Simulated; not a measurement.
# UO2F2, PBE: a self-consistent calculation at fixed positions

Program: an electronic-structure code (development build), plane waves with its own PAW datasets. The cell matches entry 9009152 of the Crystallography Open Database, at 1.000 times its volume per atom.

## Input

Lengths are in Å, energies in eV and positions fractional. Keys for the starting density, mixing and convergence are left out.

```yaml
crystal:
  lattice:
    - [2.103, 1.21417, 5.23067]
    - [-2.103, 1.21417, 5.23067]
    - [0.0, -2.42834, 5.23067]
  atoms:
    - { symbol: U, position: [0.0, 0.0, 0.0] }
    - { symbol: O, position: [0.122, 0.122, 0.122] }
    - { symbol: O, position: [0.878, 0.878, 0.878] }
    - { symbol: F, position: [0.294, 0.294, 0.294] }
    - { symbol: F, position: [0.706, 0.706, 0.706] }
kpoints:
  mp_grid: { grid: [5, 5, 5], shift: [0.0, 0.0, 0.0] }
magnetization:
  spin_polarized: false
scf:
  occupations: { method: gaussian, width: 0.0456 }
  lower_state_search: "off"
hamiltonian:
  pseudopotentials: { kind: paw }
  xc: pbe
basis:
  ecutwfc: 420
```

## Result

- Free energy: -16846.2595 eV per cell, -3369.2519 eV per atom (its zero depends on the PAW datasets)
- Energy extrapolated to zero smearing: -16846.2595 eV per cell
- Valence electrons: 40
- k-points at the start of the run: 19
- Spin: not polarised

Electrons near each atom are the smooth valence density's integral over a sphere (radii in Å: U 1.40, O 0.95, F 0.96). The spheres may overlap, only waves up to 11 Å⁻¹ are summed, and the values aren't ionic charges.

| Atom | Electrons |
|---|---|
| U 1 | 11.31 |
| O 2 | 5.60 |
| O 3 | 5.60 |
| F 4 | 6.68 |
| F 5 | 6.68 |

Long-wave Fourier components of the smooth valence density, as the integral over the cell of the density times exp(-iG·r), in electrons:

| h k l | d, Å | Re | Im |
|---|---|---|---|
| 1 1 1 | 5.231 | 11.7 | 0.00 |
| 0 0 1 | 3.548 | 10.7 | 0.00 |
| 0 1 0 | 3.548 | 10.7 | 0.00 |
| 1 0 0 | 3.548 | 10.7 | 0.00 |
| 0 1 1 | 3.304 | -3.10 | 0.00 |
| 1 0 1 | 3.304 | -3.10 | 0.00 |
| 1 1 0 | 3.304 | -3.10 | 0.00 |
| 1 1 2 | 2.669 | 0.84 | 0.00 |
| 1 2 1 | 2.669 | 0.84 | 0.00 |
| 2 1 1 | 2.669 | 0.84 | 0.00 |
| 2 2 2 | 2.615 | 3.89 | 0.00 |
| 1 2 2 | 2.378 | -11.7 | 0.00 |
| 2 1 2 | 2.378 | -11.7 | 0.00 |
| 2 2 1 | 2.378 | -11.7 | 0.00 |

This state isn't known to be the ground state.
